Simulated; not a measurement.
# F6PtNa2H6, r2SCAN: a self-consistent calculation at fixed positions

Program: an electronic-structure code (development build), plane waves with its own PAW datasets. The cell is a known structure type with other elements put in, at an estimated volume. It was generated, and needn't be a real material.

## Input

Lengths are in Å, energies in eV and positions fractional. Keys for the starting density, mixing and convergence are left out.

```yaml
crystal:
  lattice:
    - [3.031776, 5.251185, 0.0]
    - [-3.031776, 5.251185, 0.0]
    - [0.0, 0.0, 4.944638]
  atoms:
    - { symbol: F, position: [0.296, 0.727, 0.256] }
    - { symbol: F, position: [0.977, 0.296, 0.256] }
    - { symbol: F, position: [0.727, 0.977, 0.256] }
    - { symbol: F, position: [0.704, 0.273, 0.744] }
    - { symbol: F, position: [0.023, 0.704, 0.744] }
    - { symbol: F, position: [0.273, 0.023, 0.744] }
    - { symbol: Pt, position: [0.0, 0.0, 0.0] }
    - { symbol: Na, position: [0.3333, 0.3334, 0.0] }
    - { symbol: Na, position: [0.6667, 0.6666, 0.0] }
    - { symbol: H, position: [0.346, 0.803, 0.404] }
    - { symbol: H, position: [0.851, 0.346, 0.404] }
    - { symbol: H, position: [0.803, 0.851, 0.404] }
    - { symbol: H, position: [0.654, 0.197, 0.596] }
    - { symbol: H, position: [0.149, 0.654, 0.596] }
    - { symbol: H, position: [0.197, 0.149, 0.596] }
kpoints:
  mp_grid: { grid: [4, 4, 4], shift: [0.0, 0.0, 0.5] }
magnetization:
  spin_polarized: false
scf:
  occupations: { method: methfessel_paxton, width: 0.0142 }
  lower_state_search: "off"
hamiltonian:
  pseudopotentials: { kind: paw }
  xc: r2scan
basis:
  ecutwfc: 500
```

## Result

- Free energy: -20458.9643 eV per cell, -1363.9310 eV per atom (its zero depends on the PAW datasets)
- Energy extrapolated to zero smearing: -20458.9643 eV per cell
- Valence electrons: 84
- k-points at the start of the run: 32
- Spin: not polarised

Electrons near each atom are the smooth valence density's integral over a sphere (radii in Å: F 0.96, Pt 1.40, Na 1.40, H 0.66). The spheres may overlap, only waves up to 11 Å⁻¹ are summed, and the values aren't ionic charges.

| Atom | Electrons |
|---|---|
| F 1 | 6.85 |
| F 2 | 6.85 |
| F 3 | 6.85 |
| F 4 | 6.85 |
| F 5 | 6.85 |
| F 6 | 6.85 |
| Pt 7 | 17.29 |
| Na 8 | 8.25 |
| Na 9 | 8.25 |
| H 10 | 0.96 |
| H 11 | 0.96 |
| H 12 | 0.96 |
| H 13 | 0.96 |
| H 14 | 0.96 |
| H 15 | 0.96 |

Long-wave Fourier components of the smooth valence density, as its integral over the cell times exp(-iG·r), in electrons:

| h k l | d, Å | Re | Im |
|---|---|---|---|
| 0 1 0 | 5.251 | 15.0 | 0.00 |
| 1 0 0 | 5.251 | 15.1 | 0.00 |
| 1 1 0 | 5.251 | 15.1 | 0.00 |
| 0 0 1 | 4.945 | 25.2 | 0.00 |
| 0 1 1 | 3.600 | 7.81 | 0.00 |
| 0 1 -1 | 3.600 | 2.46 | 0.00 |
| 1 0 1 | 3.600 | 7.82 | 0.00 |
| 1 0 -1 | 3.600 | 2.47 | 0.00 |
| 1 1 1 | 3.600 | 2.47 | 0.00 |
| 1 1 -1 | 3.600 | 7.82 | 0.00 |
| 1 -1 0 | 3.032 | 9.08 | 0.00 |
| 1 2 0 | 3.032 | 9.08 | 0.00 |
| 2 1 0 | 3.032 | 9.08 | 0.00 |
| 0 2 0 | 2.626 | -6.12 | 0.00 |

This state isn't known to be the ground state.
